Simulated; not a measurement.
# Au2La, r2SCAN: a self-consistent calculation at fixed positions

Program: an electronic-structure code (development build), plane waves with its own PAW datasets. The cell is a known structure type with other elements put in, then strained and with its atoms displaced. It was generated, and needn't be a real material.

## Input

Lengths are in Å, energies in eV and positions fractional. Keys for the starting density, mixing and convergence are left out.

```yaml
crystal:
  lattice:
    - [4.703464, 0.003345, -0.023513]
    - [-2.348835, 4.040368, 0.004495]
    - [-0.020597, -0.007345, 4.119634]
  atoms:
    - { symbol: Au, position: [0.36045, 0.631624, 0.49562] }
    - { symbol: Au, position: [0.662248, 0.333955, 0.457843] }
    - { symbol: La, position: [0.016397, 0.041063, 0.030287] }
kpoints:
  mp_grid: { grid: [5, 5, 5], shift: [0.0, 0.5, 0.5] }
magnetization:
  spin_polarized: false
scf:
  occupations: { method: fermi_dirac }
  lower_state_search: "off"
hamiltonian:
  pseudopotentials: { kind: paw }
  xc: r2scan
basis:
  ecutwfc: 500
```

## Result

- Free energy: -32593.7605 eV per cell, -10864.5868 eV per atom (its zero depends on the PAW datasets)
- Energy extrapolated to zero smearing: -32593.7268 eV per cell
- Valence electrons: 49
- k-points at the start of the run: 63
- Spin: not polarised

Electrons near each atom are the smooth valence density's integral over a sphere (radii in Å: Au 1.40, La 1.40). The spheres may overlap, only waves up to 11 Å⁻¹ are summed, and the values aren't ionic charges.

| Atom | Electrons |
|---|---|
| Au 1 | 18.01 |
| Au 2 | 18.01 |
| La 3 | 8.09 |

Long-wave Fourier components of the smooth valence density, as its integral over the cell times exp(-iG·r), in electrons:

| h k l | d, Å | Re | Im |
|---|---|---|---|
| 0 0 1 | 4.120 | -22.8 | -5.41 |
| 1 0 0 | 4.068 | -10.9 | 0.59 |
| 1 -1 0 | 4.063 | -2.89 | 2.52 |
| 0 1 0 | 4.042 | -11.3 | -3.40 |
| 1 0 -1 | 2.910 | 14.4 | -2.04 |
| 1 -1 -1 | 2.903 | 12.5 | -1.80 |
| 0 1 -1 | 2.890 | 19.2 | -0.82 |
| 1 -1 1 | 2.883 | 8.00 | -0.28 |
| 0 1 1 | 2.880 | 14.1 | 1.23 |
| 1 0 1 | 2.880 | 18.7 | 0.09 |
| 2 -1 0 | 2.352 | 18.9 | -4.11 |
| 1 1 0 | 2.340 | 20.0 | -0.15 |
| 1 -2 0 | 2.337 | 18.3 | -3.87 |
| 0 0 2 | 2.060 | 15.1 | 3.58 |

This state isn't known to be the ground state.
